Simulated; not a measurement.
# Be15O16, r2SCAN: a self-consistent calculation at fixed positions

Program: an electronic-structure code (development build), plane waves with its own PAW datasets. The cell is a slab in vacuum. It was generated, and needn't be a real material.

## Input

Lengths are in Å, energies in eV and positions fractional. Keys for the starting density, mixing and convergence are left out.

```yaml
crystal:
  lattice:
    - [10.8607218, 0.0, 0.0]
    - [-5.4303609, 9.40566098, 0.0]
    - [0.0, 0.0, 12.0]
  atoms:
    - { symbol: Be, position: [0.0, 0.25, 0.5] }
    - { symbol: Be, position: [0.0, 0.5, 0.5] }
    - { symbol: Be, position: [0.0, 0.75, 0.5] }
    - { symbol: Be, position: [0.25, 0.0, 0.5] }
    - { symbol: Be, position: [0.25, 0.25, 0.5] }
    - { symbol: Be, position: [0.25, 0.5, 0.5] }
    - { symbol: Be, position: [0.25, 0.75, 0.5] }
    - { symbol: Be, position: [0.5, 0.0, 0.5] }
    - { symbol: Be, position: [0.5, 0.25, 0.5] }
    - { symbol: Be, position: [0.5, 0.5, 0.5] }
    - { symbol: Be, position: [0.5, 0.75, 0.5] }
    - { symbol: Be, position: [0.75, 0.0, 0.5] }
    - { symbol: Be, position: [0.75, 0.25, 0.5] }
    - { symbol: Be, position: [0.75, 0.5, 0.5] }
    - { symbol: Be, position: [0.75, 0.75, 0.5] }
    - { symbol: O, position: [0.083333333, 0.166666667, 0.5], spin: 0.6667 }
    - { symbol: O, position: [0.083333333, 0.416666667, 0.5] }
    - { symbol: O, position: [0.083333333, 0.666666667, 0.5] }
    - { symbol: O, position: [0.083333333, 0.916666667, 0.5], spin: 0.6667 }
    - { symbol: O, position: [0.333333333, 0.166666667, 0.5] }
    - { symbol: O, position: [0.333333333, 0.416666667, 0.5] }
    - { symbol: O, position: [0.333333333, 0.666666667, 0.5] }
    - { symbol: O, position: [0.333333333, 0.916666667, 0.5] }
    - { symbol: O, position: [0.583333333, 0.166666667, 0.5] }
    - { symbol: O, position: [0.583333333, 0.416666667, 0.5] }
    - { symbol: O, position: [0.583333333, 0.666666667, 0.5] }
    - { symbol: O, position: [0.583333333, 0.916666667, 0.5] }
    - { symbol: O, position: [0.833333333, 0.166666667, 0.5] }
    - { symbol: O, position: [0.833333333, 0.416666667, 0.5] }
    - { symbol: O, position: [0.833333333, 0.666666667, 0.5] }
    - { symbol: O, position: [0.833333333, 0.916666667, 0.5], spin: 0.6667 }
kpoints:
  mp_grid: { grid: [2, 2, 1], shift: [0.0, 0.0, 0.0] }
magnetization:
  spin_polarized: true
scf:
  occupations: { method: fermi_dirac }
hamiltonian:
  pseudopotentials: { kind: paw }
  xc: r2scan
basis:
  ecutwfc: 500
```

## Result

- Free energy: -10534.6697 eV per cell, -339.8281 eV per atom (its zero depends on the PAW datasets)
- Energy extrapolated to zero smearing: -10534.6676 eV per cell
- Valence electrons: 126
- k-points at the start of the run: 2
- Spin: collinear
- Total spin moment of the cell: about 2.0 μB

Electrons near each atom are the smooth valence density's integral over a sphere (radii in Å: Be 1.31, O 0.95). The spheres may overlap, only waves up to 11 Å⁻¹ are summed, and the values aren't ionic charges. The spin moments are the program's own, from other spheres that don't overlap.

| Atom | Electrons | Spin moment, μB |
|---|---|---|
| Be 1 | 4.34 | 0.00 |
| Be 2 | 4.36 | 0.00 |
| Be 3 | 4.34 | 0.00 |
| Be 4 | 4.34 | 0.00 |
| Be 5 | 4.34 | 0.00 |
| Be 6 | 4.37 | 0.00 |
| Be 7 | 4.37 | 0.00 |
| Be 8 | 4.36 | 0.00 |
| Be 9 | 4.38 | 0.00 |
| Be 10 | 4.36 | 0.00 |
| Be 11 | 4.37 | 0.00 |
| Be 12 | 4.34 | 0.00 |
| Be 13 | 4.38 | 0.00 |
| Be 14 | 4.38 | 0.00 |
| Be 15 | 4.34 | 0.00 |
| O 16 | 5.63 | 0.46 |
| O 17 | 5.92 | 0.02 |
| O 18 | 5.92 | 0.02 |
| O 19 | 5.63 | 0.46 |
| O 20 | 5.92 | 0.00 |
| O 21 | 5.92 | 0.02 |
| O 22 | 5.92 | 0.00 |
| O 23 | 5.92 | 0.02 |
| O 24 | 5.93 | 0.00 |
| O 25 | 5.93 | 0.00 |
| O 26 | 5.92 | 0.02 |
| O 27 | 5.92 | 0.02 |
| O 28 | 5.92 | 0.00 |
| O 29 | 5.93 | 0.00 |
| O 30 | 5.92 | 0.00 |
| O 31 | 5.63 | 0.46 |

Long-wave Fourier components of the smooth valence density, as its integral over the cell times exp(-iG·r), in electrons:

| h k l | d, Å | Re | Im |
|---|---|---|---|
| 0 0 1 | 12.000 | -122 | 0.00 |
| 0 1 0 | 9.406 | -1.61 | -0.04 |
| 1 0 0 | 9.406 | -1.61 | 0.04 |
| 1 -1 0 | 9.406 | -1.61 | -0.04 |
| 0 1 1 | 7.403 | 1.54 | 0.04 |
| 0 1 -1 | 7.403 | 1.54 | 0.04 |
| 1 0 1 | 7.403 | 1.54 | -0.04 |
| 1 0 -1 | 7.403 | 1.54 | -0.04 |
| 1 -1 1 | 7.403 | 1.54 | 0.04 |
| 1 -1 -1 | 7.403 | 1.54 | 0.04 |
| 0 0 2 | 6.000 | 112 | 0.00 |
| 1 1 0 | 5.430 | -1.15 | 0.00 |
| 1 -2 0 | 5.430 | -1.15 | 0.00 |
| 2 -1 0 | 5.430 | -1.15 | 0.00 |

This state isn't known to be the ground state.
